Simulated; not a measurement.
# O3PbTi, PBE0: a self-consistent calculation at fixed positions

Program: an electronic-structure code (development build), plane waves with its own PAW datasets. The cell is strained, with displaced atoms. It was generated, and needn't be a real material.

## Input

Lengths are in Å, energies in eV and positions fractional. Keys for the starting density, mixing and convergence are left out.

```yaml
crystal:
  lattice:
    - [4.07388593, -0.07448296, 0.04800577]
    - [-0.07448296, 3.91507998, -0.00226822]
    - [0.05084512, -0.00240238, 4.28765105]
  atoms:
    - { symbol: O, position: [0.48180484, 0.99841096, 0.61674205] }
    - { symbol: O, position: [0.99032736, 0.50410248, 0.61854637] }
    - { symbol: O, position: [0.51137866, 0.49498398, 0.1139337] }
    - { symbol: Pb, position: [0.98957863, 0.98875922, 0.00348749] }
    - { symbol: Ti, position: [0.50517219, 0.50231221, 0.54956664] }
kpoints:
  mp_grid: { grid: [3, 3, 3], shift: [0, 0, 0] }
magnetization:
  spin_polarized: false
scf:
  occupations: { method: fermi_dirac, width: 0.0432 }
hamiltonian:
  pseudopotentials: { kind: paw }
  xc: pbe0
basis:
  ecutwfc: 420
```

## Result

The hybrid ran on the mesh above. Its free energy and density were then corrected to a 5×5×4 mesh, by adding the change that a PBE run showed between the two meshes.

- Free energy: -16112.0224 eV per cell, -3222.4045 eV per atom (its zero depends on the PAW datasets)
- Valence electrons: 44
- k-points at the start of the run: 14
- Spin: not polarised

Electrons near each atom are the smooth valence density's integral over a sphere (radii in Å: O 0.95, Pb 1.40, Ti 1.40). The spheres may overlap, only waves up to 11 Å⁻¹ are summed, and the values aren't ionic charges.

| Atom | Electrons |
|---|---|
| O 1 | 5.72 |
| O 2 | 5.69 |
| O 3 | 5.66 |
| Pb 4 | 11.74 |
| Ti 5 | 11.46 |

Long-wave Fourier components of the smooth valence density, as the integral over the cell of the density times exp(-iG·r), in electrons:

| h k l | d, Å | Re | Im |
|---|---|---|---|
| 0 0 1 | 4.287 | -2.45 | 6.09 |
| 1 0 0 | 4.071 | -4.28 | 1.01 |
| 0 1 0 | 3.913 | -4.31 | 0.79 |
| 1 0 1 | 2.987 | 11.0 | 1.38 |
| 1 0 -1 | 2.918 | 10.2 | -0.02 |
| 0 1 -1 | 2.891 | 10.5 | -0.43 |
| 0 1 1 | 2.889 | 10.1 | 0.78 |
| 1 -1 0 | 2.875 | 9.52 | -1.46 |
| 1 1 0 | 2.770 | 9.13 | -0.26 |
| 1 -1 1 | 2.407 | 8.92 | -5.65 |
| 1 -1 -1 | 2.369 | 8.19 | 6.18 |
| 1 1 1 | 2.343 | 8.70 | -4.47 |
| 1 1 -1 | 2.310 | 7.73 | 7.02 |
| 0 0 2 | 2.143 | 10.1 | -13.2 |

This state isn't known to be the ground state.
